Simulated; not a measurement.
# BiAgCs2Br6, a composed functional: a self-consistent calculation at fixed positions

Program: an electronic-structure code (development build), plane waves with its own PAW datasets. The cell is strained, with displaced atoms. It was generated, and needn't be a real material.

## Input

Lengths are in Å, energies in eV and positions fractional. Keys for the starting density, mixing and convergence are left out.

```yaml
crystal:
  lattice:
    - [0.030013, 5.568437, 5.564236]
    - [5.627154, 0.013115, 5.581134]
    - [5.611807, 5.569988, 0.028462]
  atoms:
    - { symbol: Bi, position: [0.003014, 0.986802, 0.011872] }
    - { symbol: Ag, position: [0.513243, 0.521242, 0.475906] }
    - { symbol: Cs, position: [0.232224, 0.268423, 0.239369] }
    - { symbol: Cs, position: [0.744608, 0.750318, 0.745291] }
    - { symbol: Br, position: [0.256619, 0.754938, 0.247729] }
    - { symbol: Br, position: [0.260303, 0.782019, 0.688156] }
    - { symbol: Br, position: [0.743221, 0.255926, 0.766037] }
    - { symbol: Br, position: [0.742687, 0.267704, 0.234196] }
    - { symbol: Br, position: [0.252632, 0.264482, 0.714298] }
    - { symbol: Br, position: [0.745609, 0.724674, 0.247212] }
kpoints:
  mp_grid: { grid: [3, 3, 3], shift: [0.5, 0.0, 0.0] }
magnetization:
  spin_polarized: false
scf:
  occupations: { method: fermi_dirac }
  lower_state_search: "off"
hamiltonian:
  pseudopotentials: { kind: paw }
  xc: { exchange: { rpw86: 0.84, slater: 0.16 }, correlation: vwn5 }
basis:
  ecutwfc: 420
```

## Result

- Free energy: -48645.0771 eV per cell, -4864.5077 eV per atom (its zero depends on the PAW datasets)
- Energy extrapolated to zero smearing: -48645.0769 eV per cell
- Valence electrons: 94
- k-points at the start of the run: 14
- Spin: not polarised

Electrons near each atom are the smooth valence density's integral over a sphere (radii in Å: Bi 1.40, Ag 1.40, Cs 1.40, Br 1.40). The spheres may overlap, only waves up to 11 Å⁻¹ are summed, and the values aren't ionic charges.

| Atom | Electrons |
|---|---|
| Bi 1 | 12.62 |
| Ag 2 | 18.06 |
| Cs 3 | 6.66 |
| Cs 4 | 6.66 |
| Br 5 | 6.14 |
| Br 6 | 6.11 |
| Br 7 | 6.11 |
| Br 8 | 6.10 |
| Br 9 | 6.08 |
| Br 10 | 6.19 |

Long-wave Fourier components of the smooth valence density, as its integral over the cell times exp(-iG·r), in electrons:

| h k l | d, Å | Re | Im |
|---|---|---|---|
| 1 1 1 | 6.465 | -5.38 | 0.88 |
| 0 1 0 | 6.445 | -6.23 | 3.16 |
| 0 0 1 | 6.421 | -6.37 | -3.97 |
| 1 0 0 | 6.419 | -5.42 | 1.21 |
| 0 1 1 | 5.604 | 26.9 | 0.42 |
| 1 0 1 | 5.563 | 26.5 | 2.92 |
| 1 1 0 | 5.558 | 26.4 | -5.58 |
| 1 2 1 | 3.963 | 25.1 | -4.09 |
| 1 1 2 | 3.953 | 25.4 | 2.14 |
| 1 -1 0 | 3.943 | 25.0 | -0.87 |
| 2 1 1 | 3.936 | 25.0 | -1.44 |
| 1 0 -1 | 3.931 | 25.2 | 0.80 |
| 0 1 -1 | 3.928 | 23.7 | -6.15 |
| 1 2 2 | 3.385 | -4.04 | 0.55 |

This state isn't known to be the ground state.
